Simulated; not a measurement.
# AlH3, r2SCAN: a self-consistent calculation at fixed positions

Program: an electronic-structure code (development build), plane waves with its own PAW datasets. The system is an isolated atom, molecule or cluster in a periodic box.

## Input

Lengths are in Å, energies in eV and positions fractional. Keys for the starting density, mixing and convergence are left out.

```yaml
crystal:
  lattice:
    - [11.653174, 0.0, 0.0]
    - [0.0, 10.443123, 0.0]
    - [0.0, 0.0, 11.446616]
  atoms:
    - { symbol: Al, position: [0.495873931, 0.488267405, 0.527654281] }
    - { symbol: H, position: [0.512674938, 0.436556086, 0.398284434] }
    - { symbol: H, position: [0.39122468, 0.498129813, 0.601715566] }
    - { symbol: H, position: [0.60877532, 0.563443914, 0.581884447] }
kpoints:
  mp_grid: { grid: [1, 1, 1], shift: [0.0, 0.0, 0.0] }
magnetization:
  spin_polarized: false
scf:
  occupations: { method: gaussian, width: 0.0478 }
  lower_state_search: "off"
hamiltonian:
  pseudopotentials: { kind: paw }
  xc: r2scan
basis:
  ecutwfc: 500
```

## Result

- Free energy: -586.6638 eV per cell, -146.6659 eV per atom (its zero depends on the PAW datasets)
- Energy extrapolated to zero smearing: -586.6638 eV per cell
- Valence electrons: 6
- k-points at the start of the run: 1
- Spin: not polarised

Electrons near each atom are the smooth valence density's integral over a sphere (radii in Å: Al 1.40, H 0.66). The spheres may overlap, only waves up to 11 Å⁻¹ are summed, and the values aren't ionic charges.

| Atom | Electrons |
|---|---|
| Al 1 | 2.31 |
| H 2 | 0.69 |
| H 3 | 0.73 |
| H 4 | 0.67 |

Long-wave Fourier components of the smooth valence density, as its integral over the cell times exp(-iG·r), in electrons:

| h k l | d, Å | Re | Im |
|---|---|---|---|
| 1 0 0 | 11.653 | -5.10 | 0.06 |
| 0 0 1 | 11.447 | -4.99 | 0.94 |
| 0 1 0 | 10.443 | -5.43 | -0.14 |
| 1 0 1 | 8.166 | 4.39 | -0.70 |
| 1 0 -1 | 8.166 | 4.10 | 0.52 |
| 1 1 0 | 7.777 | 4.32 | 0.22 |
| 1 -1 0 | 7.777 | 4.90 | -0.22 |
| 0 1 1 | 7.715 | 4.01 | -0.79 |
| 0 1 -1 | 7.715 | 5.01 | 1.01 |
| 1 1 1 | 6.433 | -3.30 | 0.30 |
| 1 1 -1 | 6.433 | -3.87 | -0.56 |
| 1 -1 1 | 6.433 | -4.68 | 0.96 |
| 1 -1 -1 | 6.433 | -3.49 | -0.54 |
| 2 0 0 | 5.827 | 2.99 | -0.11 |

This state isn't known to be the ground state.
